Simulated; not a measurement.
# Zn12Sn, r2SCAN: a self-consistent calculation at fixed positions

Program: an electronic-structure code (development build), plane waves with its own PAW datasets. The cell is a known structure type with other elements put in, then strained and with its atoms displaced. It was generated, and needn't be a real material.

## Input

Lengths are in Å, energies in eV and positions fractional. Keys for the starting density, mixing and convergence are left out.

```yaml
crystal:
  lattice:
    - [-0.040602, -0.021963, 5.304161]
    - [4.516607, -4.550139, 2.636127]
    - [4.540076, 4.533005, -2.705629]
  atoms:
    - { symbol: Zn, position: [0.922038, 0.373072, 0.341237] }
    - { symbol: Zn, position: [0.394868, 0.674702, 0.346574] }
    - { symbol: Zn, position: [0.955701, 0.696814, 0.659131] }
    - { symbol: Zn, position: [0.728011, 0.312173, 0.681163] }
    - { symbol: Zn, position: [0.553702, 0.78993, 0.811525] }
    - { symbol: Zn, position: [0.222533, 0.200322, 0.749035] }
    - { symbol: Zn, position: [0.509981, 0.202078, 0.188295] }
    - { symbol: Zn, position: [0.733354, 0.772609, 0.196517] }
    - { symbol: Zn, position: [0.560516, 0.017767, 0.527678] }
    - { symbol: Zn, position: [0.468224, 0.52767, 0.950584] }
    - { symbol: Zn, position: [0.021941, 0.97906, 0.539964] }
    - { symbol: Zn, position: [0.018672, 0.505717, 0.939284] }
    - { symbol: Sn, position: [0.983204, 0.994816, 0.035378] }
kpoints:
  mp_grid: { grid: [4, 3, 3], shift: [0.0, 0.0, 0.0] }
magnetization:
  spin_polarized: false
scf:
  occupations: { method: fermi_dirac, width: 0.0691 }
  lower_state_search: "off"
hamiltonian:
  pseudopotentials: { kind: paw }
  xc: r2scan
basis:
  ecutwfc: 500
```

## Result

- Free energy: -45943.3877 eV per cell, -3534.1067 eV per atom (its zero depends on the PAW datasets)
- Energy extrapolated to zero smearing: -45943.3554 eV per cell
- Valence electrons: 158
- k-points at the start of the run: 19
- Spin: not polarised

Electrons near each atom are the smooth valence density's integral over a sphere (radii in Å: Zn 1.40, Sn 1.40). The spheres may overlap, only waves up to 11 Å⁻¹ are summed, and the values aren't ionic charges.

| Atom | Electrons |
|---|---|
| Zn 1 | 11.07 |
| Zn 2 | 11.09 |
| Zn 3 | 11.48 |
| Zn 4 | 11.42 |
| Zn 5 | 11.53 |
| Zn 6 | 11.53 |
| Zn 7 | 11.15 |
| Zn 8 | 11.29 |
| Zn 9 | 11.46 |
| Zn 10 | 11.38 |
| Zn 11 | 11.60 |
| Zn 12 | 11.56 |
| Sn 13 | 12.12 |

Long-wave Fourier components of the smooth valence density, as its integral over the cell times exp(-iG·r), in electrons:

| h k l | d, Å | Re | Im |
|---|---|---|---|
| 0 1 0 | 6.418 | 2.65 | 5.59 |
| 0 0 1 | 6.393 | 0.17 | 11.0 |
| 1 0 -1 | 4.607 | -8.29 | -12.6 |
| 1 1 -1 | 4.594 | -5.72 | 8.97 |
| 1 0 0 | 4.561 | 1.77 | 15.7 |
| 1 1 0 | 4.546 | -4.78 | -3.14 |
| 0 1 -1 | 4.530 | -17.6 | 3.32 |
| 0 1 1 | 4.528 | -13.5 | 2.91 |
| 1 0 -2 | 3.243 | -1.54 | 2.92 |
| 1 1 -2 | 3.239 | -4.71 | 11.6 |
| 1 -1 -1 | 3.238 | 11.7 | 2.14 |
| 1 2 -1 | 3.224 | -2.57 | 1.11 |
| 1 -1 0 | 3.222 | 4.80 | 4.15 |
| 0 2 0 | 3.209 | -6.32 | -3.76 |

This state isn't known to be the ground state.
